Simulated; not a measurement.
# Te6Rb2Hf2Ag2, a composed functional: a self-consistent calculation at fixed positions

Program: an electronic-structure code (development build), plane waves with its own PAW datasets. The cell is strained, with displaced atoms. It was generated, and needn't be a real material.

## Input

Lengths are in Å, energies in eV and positions fractional. Keys for the starting density, mixing and convergence are left out.

```yaml
crystal:
  lattice:
    - [8.615588, 0.021715, 0.003462]
    - [0.010177, 4.361242, -0.0594]
    - [-3.807762, -0.152101, 10.399218]
  atoms:
    - { symbol: Te, position: [0.096084, 0.838105, 0.866286] }
    - { symbol: Te, position: [0.867851, 0.201701, 0.112628] }
    - { symbol: Rb, position: [0.733438, 0.26513, 0.718186] }
    - { symbol: Rb, position: [0.195737, 0.702426, 0.255881] }
    - { symbol: Te, position: [0.452282, 0.272472, 0.129279] }
    - { symbol: Te, position: [0.521659, 0.670431, 0.853031] }
    - { symbol: Hf, position: [0.702732, 0.744521, 0.139398] }
    - { symbol: Hf, position: [0.307532, 0.194958, 0.865594] }
    - { symbol: Te, position: [0.752911, 0.686439, 0.455053] }
    - { symbol: Te, position: [0.282708, 0.270629, 0.556319] }
    - { symbol: Ag, position: [0.078824, 0.74573, 0.580081] }
    - { symbol: Ag, position: [0.917411, 0.296513, 0.395692] }
kpoints:
  mp_grid: { grid: [3, 4, 2], shift: [0.0, 0.0, 0.0] }
magnetization:
  spin_polarized: false
scf:
  occupations: { method: methfessel_paxton, width: 0.0141 }
  lower_state_search: "off"
hamiltonian:
  pseudopotentials: { kind: paw }
  xc: { exchange: r2scan, correlation: pbe }
basis:
  ecutwfc: 500
```

## Result

- Free energy: -95198.0471 eV per cell, -7933.1706 eV per atom (its zero depends on the PAW datasets)
- Energy extrapolated to zero smearing: -95198.0471 eV per cell
- Valence electrons: 204
- k-points at the start of the run: 14
- Spin: not polarised

Electrons near each atom are the smooth valence density's integral over a sphere (radii in Å: Te 1.40, Rb 1.40, Hf 1.40, Ag 1.40). The spheres may overlap, only waves up to 11 Å⁻¹ are summed, and the values aren't ionic charges.

| Atom | Electrons |
|---|---|
| Te 1 | 14.38 |
| Te 2 | 14.38 |
| Rb 3 | 7.49 |
| Rb 4 | 7.48 |
| Te 5 | 14.26 |
| Te 6 | 14.27 |
| Hf 7 | 23.80 |
| Hf 8 | 23.97 |
| Te 9 | 14.24 |
| Te 10 | 14.12 |
| Ag 11 | 18.07 |
| Ag 12 | 18.14 |

Long-wave Fourier components of the smooth valence density, as its integral over the cell times exp(-iG·r), in electrons:

| h k l | d, Å | Re | Im |
|---|---|---|---|
| 0 0 1 | 10.398 | 12.3 | 0.62 |
| 1 0 0 | 8.091 | 7.91 | 1.69 |
| 1 0 -1 | 7.819 | -83.0 | 5.34 |
| 1 0 1 | 5.531 | 10.1 | -6.21 |
| 1 0 -2 | 5.275 | -11.4 | -4.50 |
| 0 0 2 | 5.199 | 11.4 | -1.75 |
| 0 1 0 | 4.360 | -4.53 | -1.88 |
| 2 0 -1 | 4.303 | -10.4 | -3.09 |
| 0 1 -1 | 4.061 | 15.8 | -12.7 |
| 2 0 0 | 4.046 | -24.3 | 6.99 |
| 0 1 1 | 3.982 | 16.3 | 5.43 |
| 2 0 -2 | 3.909 | 11.1 | -1.65 |
| 1 -1 0 | 3.846 | 32.6 | -19.9 |
| 1 1 -1 | 3.834 | 10.6 | -9.53 |

This state isn't known to be the ground state.
